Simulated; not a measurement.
# BSmRh3, PBE: a self-consistent calculation at fixed positions

Program: an electronic-structure code (development build), plane waves with its own PAW datasets. The cell is a known structure type with other elements put in, at an estimated volume. It was generated, and needn't be a real material.

## Input

Lengths are in Å, energies in eV and positions fractional. Keys for the starting density, mixing and convergence are left out.

```yaml
crystal:
  lattice:
    - [4.285629, 0.0, 0.0]
    - [0.0, 4.285629, 0.0]
    - [0.0, 0.0, 4.285629]
  atoms:
    - { symbol: B, position: [0.5, 0.5, 0.5] }
    - { symbol: Sm, position: [0.0, 0.0, 0.0] }
    - { symbol: Rh, position: [0.0, 0.5, 0.5] }
    - { symbol: Rh, position: [0.5, 0.0, 0.5] }
    - { symbol: Rh, position: [0.5, 0.5, 0.0] }
kpoints:
  mp_grid: { grid: [4, 4, 4], shift: [0.5, 0.5, 0.5] }
magnetization:
  spin_polarized: false
scf:
  occupations: { method: fermi_dirac, width: 0.0234 }
  lower_state_search: "off"
hamiltonian:
  pseudopotentials: { kind: paw }
  xc: pbe
basis:
  ecutwfc: 420
```

## Result

- Free energy: -27607.3623 eV per cell, -5521.4725 eV per atom (its zero depends on the PAW datasets)
- Energy extrapolated to zero smearing: -27607.3131 eV per cell
- Valence electrons: 70
- k-points at the start of the run: 4
- Spin: not polarised

Electrons near each atom are the smooth valence density's integral over a sphere (radii in Å: B 1.15, Sm 1.40, Rh 1.40). The spheres may overlap, only waves up to 11 Å⁻¹ are summed, and the values aren't ionic charges.

| Atom | Electrons |
|---|---|
| B 1 | 3.20 |
| Sm 2 | 13.75 |
| Rh 3 | 16.34 |
| Rh 4 | 16.34 |
| Rh 5 | 16.34 |

Long-wave Fourier components of the smooth valence density, as its integral over the cell times exp(-iG·r), in electrons:

| h k l | d, Å | Re | Im |
|---|---|---|---|
| 0 0 1 | 4.286 | -4.01 | 0.00 |
| 0 1 0 | 4.286 | -4.01 | 0.00 |
| 1 0 0 | 4.286 | -4.01 | 0.00 |
| 0 1 1 | 3.030 | -0.76 | 0.00 |
| 0 1 -1 | 3.030 | -0.76 | 0.00 |
| 1 0 1 | 3.030 | -0.76 | 0.00 |
| 1 0 -1 | 3.030 | -0.76 | 0.00 |
| 1 1 0 | 3.030 | -0.76 | 0.00 |
| 1 -1 0 | 3.030 | -0.76 | 0.00 |
| 1 1 1 | 2.474 | 32.5 | 0.00 |
| 1 1 -1 | 2.474 | 32.5 | 0.00 |
| 1 -1 1 | 2.474 | 32.5 | 0.00 |
| 1 -1 -1 | 2.474 | 32.5 | 0.00 |
| 0 0 2 | 2.143 | 28.4 | 0.00 |

A later search on this cell and these settings reached a state 14 meV per atom lower, so the state above isn't the ground state.
